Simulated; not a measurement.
# LaS2Cs, a composed functional: a self-consistent calculation at fixed positions

Program: an electronic-structure code (development build), plane waves with its own PAW datasets. The cell is a known structure type with other elements put in, then strained and with its atoms displaced. It was generated, and needn't be a real material.

## Input

Lengths are in Å, energies in eV and positions fractional. Keys for the starting density, mixing and convergence are left out.

```yaml
crystal:
  lattice:
    - [4.408371, -0.028753, -0.047223]
    - [-2.229087, 3.715956, 0.090978]
    - [-2.296504, 1.386634, 7.813592]
  atoms:
    - { symbol: La, position: [0.435809, 0.472765, 0.479505] }
    - { symbol: S, position: [0.284734, 0.761223, 0.697626] }
    - { symbol: S, position: [0.78718, 0.277948, 0.293728] }
    - { symbol: Cs, position: [0.985577, 0.029473, 0.990036] }
kpoints:
  mp_grid: { grid: [5, 5, 3], shift: [0.0, 0.5, 0.0] }
magnetization:
  spin_polarized: false
scf:
  occupations: { method: fermi_dirac, width: 0.0488 }
  lower_state_search: "off"
hamiltonian:
  pseudopotentials: { kind: paw }
  xc: { exchange: r2scan, correlation: pbe }
basis:
  ecutwfc: 500
```

## Result

- Free energy: -13769.7170 eV per cell, -3442.4292 eV per atom (its zero depends on the PAW datasets)
- Energy extrapolated to zero smearing: -13769.7170 eV per cell
- Valence electrons: 32
- k-points at the start of the run: 38
- Spin: not polarised

Electrons near each atom are the smooth valence density's integral over a sphere (radii in Å: La 1.40, S 1.32, Cs 1.40). The spheres may overlap, only waves up to 11 Å⁻¹ are summed, and the values aren't ionic charges.

| Atom | Electrons |
|---|---|
| La 1 | 8.13 |
| S 2 | 5.38 |
| S 3 | 5.45 |
| Cs 4 | 6.73 |

Long-wave Fourier components of the smooth valence density, as its integral over the cell times exp(-iG·r), in electrons:

| h k l | d, Å | Re | Im |
|---|---|---|---|
| 0 0 1 | 7.762 | -4.90 | -0.75 |
| 0 0 2 | 3.881 | 3.60 | 1.65 |
| 1 -1 -1 | 3.780 | 1.43 | 0.01 |
| 1 0 0 | 3.717 | -0.57 | -1.75 |
| 0 1 0 | 3.634 | -1.42 | -1.63 |
| 1 0 -1 | 3.583 | 2.47 | 3.26 |
| 1 -1 0 | 3.580 | 1.87 | 3.03 |
| 0 1 1 | 3.563 | 2.32 | 1.66 |
| 1 -1 -2 | 3.242 | 12.8 | -0.37 |
| 1 0 1 | 3.162 | 12.6 | 1.53 |
| 0 1 -1 | 3.073 | 12.7 | -1.43 |
| 0 1 2 | 2.949 | 2.55 | -2.04 |
| 1 0 -2 | 2.928 | 1.82 | -1.50 |
| 1 -1 1 | 2.896 | 0.45 | -0.54 |

This state isn't known to be the ground state.
